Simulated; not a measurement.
# Sb4Cu2Pr2, PBE: a self-consistent calculation at fixed positions

Program: an electronic-structure code (development build), plane waves with its own PAW datasets. The cell matches entry 1526710 of the Crystallography Open Database, at 0.972 times its volume per atom.

## Input

Lengths are in Å, energies in eV and positions fractional. Keys for the starting density, mixing and convergence are left out.

```yaml
crystal:
  lattice:
    - [4.264505, 0.0, 0.0]
    - [0.0, 4.264505, 0.0]
    - [0.0, 0.0, 10.066989]
  atoms:
    - { symbol: Sb, position: [0.25, 0.25, 0.6565] }
    - { symbol: Sb, position: [0.75, 0.75, 0.3435] }
    - { symbol: Cu, position: [0.75, 0.25, 0.0] }
    - { symbol: Cu, position: [0.25, 0.75, 0.0] }
    - { symbol: Pr, position: [0.25, 0.25, 0.2503] }
    - { symbol: Pr, position: [0.75, 0.75, 0.7497] }
    - { symbol: Sb, position: [0.75, 0.25, 0.5] }
    - { symbol: Sb, position: [0.25, 0.75, 0.5] }
kpoints:
  mp_grid: { grid: [4, 4, 2], shift: [0.0, 0.0, 0.0] }
magnetization:
  spin_polarized: false
scf:
  occupations: { method: fermi_dirac }
  lower_state_search: "off"
hamiltonian:
  pseudopotentials: { kind: paw }
  xc: pbe
basis:
  ecutwfc: 420
```

## Result

- Free energy: -53049.4959 eV per cell, -6631.1870 eV per atom (its zero depends on the PAW datasets)
- Energy extrapolated to zero smearing: -53049.0669 eV per cell
- Valence electrons: 124
- k-points at the start of the run: 12
- Spin: not polarised

Electrons near each atom are the smooth valence density's integral over a sphere (radii in Å: Sb 1.40, Cu 1.40, Pr 1.40). The spheres may overlap, only waves up to 11 Å⁻¹ are summed, and the values aren't ionic charges.

| Atom | Electrons |
|---|---|
| Sb 1 | 13.55 |
| Sb 2 | 13.55 |
| Cu 3 | 18.12 |
| Cu 4 | 18.12 |
| Pr 5 | 10.52 |
| Pr 6 | 10.52 |
| Sb 7 | 13.66 |
| Sb 8 | 13.66 |

Long-wave Fourier components of the smooth valence density, as its integral over the cell times exp(-iG·r), in electrons:

| h k l | d, Å | Re | Im |
|---|---|---|---|
| 0 0 1 | 10.067 | -7.02 | 0.00 |
| 0 0 2 | 5.034 | 30.5 | 0.00 |
| 0 1 1 | 3.927 | 2.59 | 0.00 |
| 0 1 -1 | 3.927 | -2.59 | 0.00 |
| 1 0 1 | 3.927 | 2.59 | 0.00 |
| 1 0 -1 | 3.927 | -2.59 | 0.00 |
| 0 0 3 | 3.356 | 30.6 | 0.00 |
| 0 1 2 | 3.254 | -17.1 | 0.00 |
| 0 1 -2 | 3.254 | 17.1 | 0.00 |
| 1 0 2 | 3.254 | -17.1 | 0.00 |
| 1 0 -2 | 3.254 | 17.1 | 0.00 |
| 1 1 0 | 3.015 | 17.9 | 0.00 |
| 1 -1 0 | 3.015 | -17.9 | 0.00 |
| 1 1 1 | 2.889 | 21.0 | 0.00 |

This state isn't known to be the ground state.
